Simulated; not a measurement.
# VF3K, HSE06: a self-consistent calculation at fixed positions

Program: an electronic-structure code (development build), plane waves with its own PAW datasets. The cell is strained, with displaced atoms. It was generated, and needn't be a real material.

## Input

Lengths are in Å, energies in eV and positions fractional. Keys for the starting density, mixing and convergence are left out.

```yaml
crystal:
  lattice:
    - [4.145081, -0.005362, 0.010774]
    - [-0.005362, 4.141563, 0.009738]
    - [0.010774, 0.009738, 4.133624]
  atoms:
    - { symbol: V, position: [0.522119, 0.497245, 0.503994], spin: 2.0 }
    - { symbol: F, position: [0.512205, 0.477622, 0.00739], spin: 0.0 }
    - { symbol: F, position: [0.071213, 0.531974, 0.447116], spin: 0.0 }
    - { symbol: F, position: [0.528011, 0.990931, 0.523884], spin: 0.0 }
    - { symbol: K, position: [0.988765, 0.030028, 0.015869], spin: 0.0 }
kpoints:
  mp_grid: { grid: [4, 4, 4], shift: [0, 0, 0] }
magnetization:
  spin_polarized: true
scf:
  occupations: { method: fermi_dirac }
hamiltonian:
  pseudopotentials: { kind: paw }
  xc: hse06
basis:
  ecutwfc: 420
```

## Result

- Free energy: -6880.6212 eV per cell, -1376.1242 eV per atom (its zero depends on the PAW datasets)
- Energy extrapolated to zero smearing: -6880.6212 eV per cell
- Valence electrons: 43
- k-points at the start of the run: 36
- Spin: collinear
- Total spin moment of the cell: about 3.0 μB

Electrons near each atom are the smooth valence density's integral over a sphere (radii in Å: V 1.40, F 0.96, K 1.40). The spheres may overlap, only waves up to 11 Å⁻¹ are summed, and the values aren't ionic charges. The spin moments are the program's own, from other spheres that don't overlap.

| Atom | Electrons | Spin moment, μB |
|---|---|---|
| V 1 | 12.44 | 2.10 |
| F 2 | 6.78 | 0.03 |
| F 3 | 6.80 | 0.03 |
| F 4 | 6.78 | 0.03 |
| K 5 | 7.83 | 0.00 |

Long-wave Fourier components of the smooth valence density, as its integral over the cell times exp(-iG·r), in electrons:

| h k l | d, Å | Re | Im |
|---|---|---|---|
| 1 0 0 | 4.145 | -10.3 | 0.69 |
| 0 1 0 | 4.141 | -9.81 | -0.64 |
| 0 0 1 | 4.133 | -9.48 | -1.79 |
| 1 0 1 | 2.935 | 7.41 | -1.95 |
| 1 -1 0 | 2.934 | 7.66 | 1.41 |
| 0 1 1 | 2.933 | 7.53 | -0.76 |
| 1 1 0 | 2.926 | 8.76 | 2.75 |
| 1 0 -1 | 2.919 | 9.15 | 3.80 |
| 0 1 -1 | 2.919 | 7.12 | -5.03 |
| 1 1 1 | 2.396 | 10.8 | -2.50 |
| 1 -1 1 | 2.393 | 10.7 | -0.72 |
| 1 -1 -1 | 2.392 | 10.1 | -1.53 |
| 1 1 -1 | 2.380 | 9.03 | -2.69 |
| 2 0 0 | 2.072 | 19.6 | -6.62 |

This state isn't known to be the ground state. A hybrid can settle in a wrong state on a partly filled d or f shell, so these values are doubtful.
